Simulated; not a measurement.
# Bi2F6, PBE: a self-consistent calculation at fixed positions

Program: an electronic-structure code (development build), plane waves with its own PAW datasets. The cell is a known structure type with other elements put in, at an estimated volume. It was generated, and needn't be a real material.

## Input

Lengths are in Å, energies in eV and positions fractional. Keys for the starting density, mixing and convergence are left out.

```yaml
crystal:
  lattice:
    - [4.377067, 0.0, 0.0]
    - [0.706675, 4.508622, 0.0]
    - [1.363332, 1.919241, 6.305772]
  atoms:
    - { symbol: Bi, position: [0.18252, 0.5015, 0.18682] }
    - { symbol: Bi, position: [0.81748, 0.4985, 0.81318] }
    - { symbol: F, position: [0.86782, 0.2046, 0.14231] }
    - { symbol: F, position: [0.13218, 0.7954, 0.85769] }
    - { symbol: F, position: [0.21597, 0.22789, 0.46191] }
    - { symbol: F, position: [0.78403, 0.77211, 0.53809] }
    - { symbol: F, position: [0.45999, 0.77374, 0.20641] }
    - { symbol: F, position: [0.54001, 0.22626, 0.79359] }
kpoints:
  mp_grid: { grid: [4, 4, 3], shift: [0.0, 0.0, 0.0] }
magnetization:
  spin_polarized: false
scf:
  occupations: { method: fermi_dirac, width: 0.0548 }
  lower_state_search: "off"
hamiltonian:
  pseudopotentials: { kind: paw }
  xc: pbe
basis:
  ecutwfc: 420
```

## Result

- Free energy: -29639.7474 eV per cell, -3704.9684 eV per atom (its zero depends on the PAW datasets)
- Energy extrapolated to zero smearing: -29639.7474 eV per cell
- Valence electrons: 72
- k-points at the start of the run: 26
- Spin: not polarised

Electrons near each atom are the smooth valence density's integral over a sphere (radii in Å: Bi 1.40, F 0.96). The spheres may overlap, only waves up to 11 Å⁻¹ are summed, and the values aren't ionic charges.

| Atom | Electrons |
|---|---|
| Bi 1 | 13.15 |
| Bi 2 | 13.15 |
| F 3 | 6.74 |
| F 4 | 6.74 |
| F 5 | 6.76 |
| F 6 | 6.76 |
| F 7 | 6.76 |
| F 8 | 6.76 |

Long-wave Fourier components of the smooth valence density, as its integral over the cell times exp(-iG·r), in electrons:

| h k l | d, Å | Re | Im |
|---|---|---|---|
| 0 0 1 | 6.306 | 8.52 | 0.00 |
| 0 1 0 | 4.313 | -13.5 | 0.00 |
| 1 0 0 | 4.266 | 7.44 | 0.00 |
| 0 1 1 | 4.171 | -7.19 | 0.00 |
| 1 0 1 | 3.838 | -12.2 | 0.00 |
| 1 1 1 | 3.342 | 13.1 | 0.00 |
| 1 0 -1 | 3.291 | 15.4 | 0.00 |
| 1 1 0 | 3.194 | -5.94 | 0.00 |
| 0 1 -1 | 3.157 | -5.33 | 0.00 |
| 0 0 2 | 3.153 | -13.3 | 0.00 |
| 0 1 2 | 2.994 | 10.7 | 0.00 |
| 1 -1 0 | 2.894 | -5.53 | 0.00 |
| 1 0 2 | 2.761 | 6.61 | 0.00 |
| 1 1 2 | 2.759 | -6.55 | 0.00 |

This state isn't known to be the ground state.
